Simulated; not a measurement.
# Pb2Bi2Cl2O4, PBE: a self-consistent calculation at fixed positions

Program: an electronic-structure code (development build), plane waves with its own PAW datasets. The cell is strained, with displaced atoms. It was generated, and needn't be a real material.

## Input

Lengths are in Å, energies in eV and positions fractional. Keys for the starting density, mixing and convergence are left out.

```yaml
crystal:
  lattice:
    - [-5.475543, 0.083253, -0.003456]
    - [0.082484, -5.666128, -0.01664]
    - [2.741587, -0.023084, 6.291602]
  atoms:
    - { symbol: Pb, position: [0.345962, 0.740436, 0.750949] }
    - { symbol: Pb, position: [0.615469, 0.250918, 0.240424] }
    - { symbol: Bi, position: [0.087385, 0.747057, 0.156446] }
    - { symbol: Bi, position: [0.919159, 0.24419, 0.811019] }
    - { symbol: Cl, position: [0.738863, 0.733546, 0.478887] }
    - { symbol: Cl, position: [0.232088, 0.26748, 0.502519] }
    - { symbol: O, position: [0.728619, 0.989073, 0.012155] }
    - { symbol: O, position: [0.257722, 0.505927, 0.005929] }
    - { symbol: O, position: [0.251222, 0.999724, 0.014633] }
    - { symbol: O, position: [0.744648, 0.480249, 0.99551] }
kpoints:
  mp_grid: { grid: [4, 3, 3], shift: [0.0, 0.0, 0.5] }
magnetization:
  spin_polarized: false
scf:
  occupations: { method: fermi_dirac }
  lower_state_search: "off"
hamiltonian:
  pseudopotentials: { kind: paw }
  xc: pbe
basis:
  ecutwfc: 420
```

## Result

- Free energy: -53036.3332 eV per cell, -5303.6333 eV per atom (its zero depends on the PAW datasets)
- Energy extrapolated to zero smearing: -53036.3332 eV per cell
- Valence electrons: 96
- k-points at the start of the run: 19
- Spin: not polarised

Electrons near each atom are the smooth valence density's integral over a sphere (radii in Å: Pb 1.40, Bi 1.40, Cl 1.28, O 0.95). The spheres may overlap, only waves up to 11 Å⁻¹ are summed, and the values aren't ionic charges.

| Atom | Electrons |
|---|---|
| Pb 1 | 11.82 |
| Pb 2 | 11.86 |
| Bi 3 | 12.84 |
| Bi 4 | 12.61 |
| Cl 5 | 6.19 |
| Cl 6 | 6.20 |
| O 7 | 5.56 |
| O 8 | 5.65 |
| O 9 | 5.67 |
| O 10 | 5.59 |

Long-wave Fourier components of the smooth valence density, as its integral over the cell times exp(-iG·r), in electrons:

| h k l | d, Å | Re | Im |
|---|---|---|---|
| 0 0 1 | 6.290 | 23.0 | -0.58 |
| 0 1 0 | 5.664 | -1.73 | -0.08 |
| 1 0 -1 | 5.022 | 0.86 | -3.91 |
| 1 0 0 | 5.017 | 4.52 | -2.07 |
| 0 1 -1 | 4.221 | 1.61 | 2.08 |
| 0 1 1 | 4.197 | 0.62 | 0.50 |
| 1 -1 0 | 3.812 | -14.5 | 0.08 |
| 1 -1 -1 | 3.805 | 12.3 | -1.07 |
| 1 1 -1 | 3.712 | -11.9 | -0.25 |
| 1 1 0 | 3.701 | 14.6 | 1.29 |
| 1 0 -2 | 3.331 | 9.90 | 0.93 |
| 1 0 1 | 3.326 | 9.97 | 1.76 |
| 0 0 2 | 3.145 | 1.17 | -3.49 |
| 1 -1 1 | 2.897 | -32.3 | -2.98 |

This state isn't known to be the ground state.
